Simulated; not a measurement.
# ReKNa2O2, PBE with spin-orbit coupling: a self-consistent calculation at fixed positions

Program: an electronic-structure code (development build), plane waves with its own PAW datasets. The cell is a known structure type with other elements put in, at an estimated volume. It was generated, and needn't be a real material.

## Input

Lengths are in Å, energies in eV and positions fractional. Keys for the starting density, mixing and convergence are left out.

```yaml
crystal:
  lattice:
    - [0.0, 4.302216, 0.0]
    - [4.302216, 0.0, 0.0]
    - [2.151108, 2.151108, -5.414309]
  atoms:
    - { symbol: Re, position: [0.0, 0.0, 0.0], spin: 2, spin_axis: [0.34637, 0.34637, -0.87181] }
    - { symbol: K, position: [0.581, 0.581, 0.838] }
    - { symbol: Na, position: [0.266, 0.766, 0.468] }
    - { symbol: Na, position: [0.766, 0.266, 0.468] }
    - { symbol: O, position: [0.833, 0.833, 0.334] }
    - { symbol: O, position: [0.159, 0.159, 0.682] }
kpoints:
  mp_grid: { grid: [5, 5, 4], shift: [0.5, 0.5, 0.5] }
magnetization:
  noncollinear: true
  spin_orbit: true
scf:
  occupations: { method: fermi_dirac }
hamiltonian:
  pseudopotentials: { kind: paw_fr }
  xc: pbe
basis:
  ecutwfc: 420
```

## Result

- Free energy: -16539.2807 eV per cell, -2756.5468 eV per atom (its zero depends on the PAW datasets)
- Energy extrapolated to zero smearing: -16539.2687 eV per cell
- Valence electrons: 54
- k-points at the start of the run: 50
- Spin: spinor wavefunctions, with every site's spin moment under 0.01 μB

Electrons near each atom are the smooth valence density's integral over a sphere (radii in Å: Re 1.40, K 1.40, Na 1.40, O 0.95). The spheres may overlap, only waves up to 11 Å⁻¹ are summed, and the values aren't ionic charges.

| Atom | Electrons |
|---|---|
| Re 1 | 14.55 |
| K 2 | 8.00 |
| Na 3 | 8.44 |
| Na 4 | 8.44 |
| O 5 | 5.80 |
| O 6 | 5.84 |

Long-wave Fourier components of the smooth valence density, as its integral over the cell times exp(-iG·r), in electrons:

| h k l | d, Å | Re | Im |
|---|---|---|---|
| 0 0 1 | 5.414 | -4.24 | 3.20 |
| 0 1 0 | 3.998 | 10.3 | 3.23 |
| 0 1 1 | 3.998 | 10.3 | -3.23 |
| 1 0 0 | 3.998 | 10.3 | 3.23 |
| 1 0 1 | 3.998 | 10.3 | -3.23 |
| 1 1 1 | 3.042 | 8.85 | 0.00 |
| 1 -1 0 | 3.042 | 8.85 | 0.00 |
| 0 1 2 | 2.765 | -1.08 | -4.00 |
| 0 1 -1 | 2.765 | -1.08 | 4.00 |
| 1 0 2 | 2.765 | -1.08 | -4.00 |
| 1 0 -1 | 2.765 | -1.08 | 4.00 |
| 0 0 2 | 2.707 | 12.7 | 9.62 |
| 1 1 0 | 2.652 | 17.8 | -6.55 |
| 1 1 2 | 2.652 | 17.8 | 6.55 |

This state isn't known to be the ground state.
